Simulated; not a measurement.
# ZnLa, r2SCAN: a self-consistent calculation at fixed positions

Program: an electronic-structure code (development build), plane waves with its own PAW datasets. The cell is a known structure type with other elements put in, at an estimated volume. It was generated, and needn't be a real material.

## Input

Lengths are in Å, energies in eV and positions fractional. Keys for the starting density, mixing and convergence are left out.

```yaml
crystal:
  lattice:
    - [3.656781, 0.0, 0.0]
    - [0.0, 3.656781, 0.0]
    - [0.0, 0.0, 3.656781]
  atoms:
    - { symbol: Zn, position: [0.0, 0.0, 0.0] }
    - { symbol: La, position: [0.5, 0.5, 0.5] }
kpoints:
  mp_grid: { grid: [5, 5, 5], shift: [0.0, 0.0, 0.0] }
magnetization:
  spin_polarized: false
scf:
  occupations: { method: fermi_dirac }
  lower_state_search: "off"
hamiltonian:
  pseudopotentials: { kind: paw }
  xc: r2scan
basis:
  ecutwfc: 500
```

## Result

- Free energy: -9591.0226 eV per cell, -4795.5113 eV per atom (its zero depends on the PAW datasets)
- Energy extrapolated to zero smearing: -9591.0009 eV per cell
- Valence electrons: 23
- k-points at the start of the run: 10
- Spin: not polarised

Electrons near each atom are the smooth valence density's integral over a sphere (radii in Å: Zn 1.40, La 1.40). The spheres may overlap, only waves up to 11 Å⁻¹ are summed, and the values aren't ionic charges.

| Atom | Electrons |
|---|---|
| Zn 1 | 11.21 |
| La 2 | 8.36 |

Long-wave Fourier components of the smooth valence density, as its integral over the cell times exp(-iG·r), in electrons:

| h k l | d, Å | Re | Im |
|---|---|---|---|
| 0 0 1 | 3.657 | 4.05 | 0.00 |
| 0 1 0 | 3.657 | 4.05 | 0.00 |
| 1 0 0 | 3.657 | 4.05 | 0.00 |
| 0 1 1 | 2.586 | 10.6 | 0.00 |
| 0 1 -1 | 2.586 | 10.6 | 0.00 |
| 1 0 1 | 2.586 | 10.6 | 0.00 |
| 1 0 -1 | 2.586 | 10.6 | 0.00 |
| 1 1 0 | 2.586 | 10.6 | 0.00 |
| 1 -1 0 | 2.586 | 10.6 | 0.00 |
| 1 1 1 | 2.111 | 4.81 | 0.00 |
| 1 1 -1 | 2.111 | 4.81 | 0.00 |
| 1 -1 1 | 2.111 | 4.81 | 0.00 |
| 1 -1 -1 | 2.111 | 4.81 | 0.00 |
| 0 0 2 | 1.828 | 6.81 | 0.00 |

This state isn't known to be the ground state.
